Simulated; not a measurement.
# F6CdPd, r2SCAN: a self-consistent calculation at fixed positions

Program: an electronic-structure code (development build), plane waves with its own PAW datasets. The cell is strained, with displaced atoms. It was generated, and needn't be a real material.

## Input

Lengths are in Å, energies in eV and positions fractional. Keys for the starting density, mixing and convergence are left out.

```yaml
crystal:
  lattice:
    - [5.229755, 0.084194, 0.140961]
    - [-2.541964, 4.311085, 0.02225]
    - [-2.457474, 1.510067, 4.922524]
  atoms:
    - { symbol: F, position: [0.254681, 0.085071, 0.77972] }
    - { symbol: F, position: [0.927023, 0.421442, 0.771504] }
    - { symbol: F, position: [0.577413, 0.731, 0.741264] }
    - { symbol: F, position: [0.766921, 0.929096, 0.24163] }
    - { symbol: F, position: [0.076993, 0.628209, 0.263655] }
    - { symbol: F, position: [0.39992, 0.280441, 0.2256] }
    - { symbol: Cd, position: [0.545224, 0.51637, 0.515786] }
    - { symbol: Pd, position: [0.97424, 0.023249, 0.965809] }
kpoints:
  mp_grid: { grid: [4, 4, 4], shift: [0.5, 0.5, 0.5] }
magnetization:
  spin_polarized: false
scf:
  occupations: { method: fermi_dirac }
  lower_state_search: "off"
hamiltonian:
  pseudopotentials: { kind: paw }
  xc: r2scan
basis:
  ecutwfc: 500
```

## Result

- Free energy: -20107.7270 eV per cell, -2513.4659 eV per atom (its zero depends on the PAW datasets)
- Energy extrapolated to zero smearing: -20107.7215 eV per cell
- Valence electrons: 80
- k-points at the start of the run: 32
- Spin: not polarised

Electrons near each atom are the smooth valence density's integral over a sphere (radii in Å: F 0.96, Cd 1.40, Pd 1.40). The spheres may overlap, only waves up to 11 Å⁻¹ are summed, and the values aren't ionic charges.

| Atom | Electrons |
|---|---|
| F 1 | 6.68 |
| F 2 | 6.75 |
| F 3 | 6.70 |
| F 4 | 6.69 |
| F 5 | 6.62 |
| F 6 | 6.61 |
| Cd 7 | 18.95 |
| Pd 8 | 17.23 |

Long-wave Fourier components of the smooth valence density, as its integral over the cell times exp(-iG·r), in electrons:

| h k l | d, Å | Re | Im |
|---|---|---|---|
| 0 0 1 | 4.954 | 0.20 | 4.60 |
| 1 0 0 | 4.426 | -0.57 | 5.80 |
| 1 -1 -1 | 4.206 | -0.35 | 2.62 |
| 0 1 0 | 4.129 | -2.91 | 0.77 |
| 1 -1 0 | 3.837 | 29.6 | 0.21 |
| 0 1 1 | 3.821 | 29.7 | -5.60 |
| 1 0 -1 | 3.764 | 27.5 | -3.06 |
| 1 0 1 | 2.974 | 22.8 | -2.80 |
| 1 -1 -2 | 2.810 | 19.9 | 2.36 |
| 0 1 -1 | 2.770 | 22.4 | -5.01 |
| 2 -1 -1 | 2.611 | 8.37 | -2.62 |
| 1 1 0 | 2.569 | 8.71 | -3.36 |
| 1 -2 -1 | 2.502 | 3.68 | -0.96 |
| 0 1 2 | 2.501 | -1.08 | 4.69 |

This state isn't known to be the ground state.
